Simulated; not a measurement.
# W4Cl4Hg6, r2SCAN: a self-consistent calculation at fixed positions

Program: an electronic-structure code (development build), plane waves with its own PAW datasets. The cell is a known structure type with other elements put in, at an estimated volume. It was generated, and needn't be a real material.

## Input

Lengths are in Å, energies in eV and positions fractional. Keys for the starting density, mixing and convergence are left out.

```yaml
crystal:
  lattice:
    - [-4.324632, 4.324632, 4.324632]
    - [4.324632, -4.324632, 4.324632]
    - [4.324632, 4.324632, -4.324632]
  atoms:
    - { symbol: W, position: [0.08, 0.08, 0.08] }
    - { symbol: W, position: [0.5, 0.0, 0.42] }
    - { symbol: W, position: [0.42, 0.5, 0.0] }
    - { symbol: W, position: [0.0, 0.42, 0.5] }
    - { symbol: Cl, position: [0.576, 0.576, 0.576] }
    - { symbol: Cl, position: [0.5, 0.0, 0.924] }
    - { symbol: Cl, position: [0.924, 0.5, 0.0] }
    - { symbol: Cl, position: [0.0, 0.924, 0.5] }
    - { symbol: Hg, position: [0.25, 0.578, 0.328] }
    - { symbol: Hg, position: [0.75, 0.922, 0.172] }
    - { symbol: Hg, position: [0.328, 0.25, 0.578] }
    - { symbol: Hg, position: [0.172, 0.75, 0.922] }
    - { symbol: Hg, position: [0.578, 0.328, 0.25] }
    - { symbol: Hg, position: [0.922, 0.172, 0.75] }
kpoints:
  mp_grid: { grid: [3, 3, 3], shift: [0.5, 0.5, 0.5] }
magnetization:
  spin_polarized: false
scf:
  occupations: { method: fermi_dirac }
  lower_state_search: "off"
hamiltonian:
  pseudopotentials: { kind: paw }
  xc: r2scan
basis:
  ecutwfc: 500
```

## Result

- Free energy: -128868.4524 eV per cell, -9204.8895 eV per atom (its zero depends on the PAW datasets)
- Energy extrapolated to zero smearing: -128868.2039 eV per cell
- Valence electrons: 204
- k-points at the start of the run: 4
- Spin: not polarised

Electrons near each atom are the smooth valence density's integral over a sphere (radii in Å: W 1.40, Cl 1.28, Hg 1.40). The spheres may overlap, only waves up to 11 Å⁻¹ are summed, and the values aren't ionic charges.

| Atom | Electrons |
|---|---|
| W 1 | 11.97 |
| W 2 | 11.97 |
| W 3 | 11.97 |
| W 4 | 11.97 |
| Cl 5 | 6.29 |
| Cl 6 | 6.29 |
| Cl 7 | 6.29 |
| Cl 8 | 6.29 |
| Hg 9 | 18.75 |
| Hg 10 | 18.75 |
| Hg 11 | 18.75 |
| Hg 12 | 18.75 |
| Hg 13 | 18.75 |
| Hg 14 | 18.75 |

Long-wave Fourier components of the smooth valence density, as its integral over the cell times exp(-iG·r), in electrons:

| h k l | d, Å | Re | Im |
|---|---|---|---|
| 0 0 1 | 6.116 | 0.00 | -20.3 |
| 0 1 0 | 6.116 | 0.00 | -20.3 |
| 0 1 -1 | 6.116 | 0.00 | 20.3 |
| 1 0 0 | 6.116 | 0.00 | -20.3 |
| 1 0 -1 | 6.116 | 0.00 | -20.3 |
| 1 -1 0 | 6.116 | 0.00 | 20.3 |
| 1 1 -1 | 4.325 | -0.68 | 0.00 |
| 1 -1 1 | 4.325 | -0.68 | 0.00 |
| 1 -1 -1 | 4.325 | -0.68 | 0.00 |
| 0 1 1 | 3.531 | 17.6 | 27.3 |
| 0 1 -2 | 3.531 | 17.6 | 27.3 |
| 0 2 -1 | 3.531 | -17.6 | 27.3 |
| 1 0 1 | 3.531 | 17.6 | 27.3 |
| 1 0 -2 | 3.531 | -17.6 | -27.3 |

This state isn't known to be the ground state.
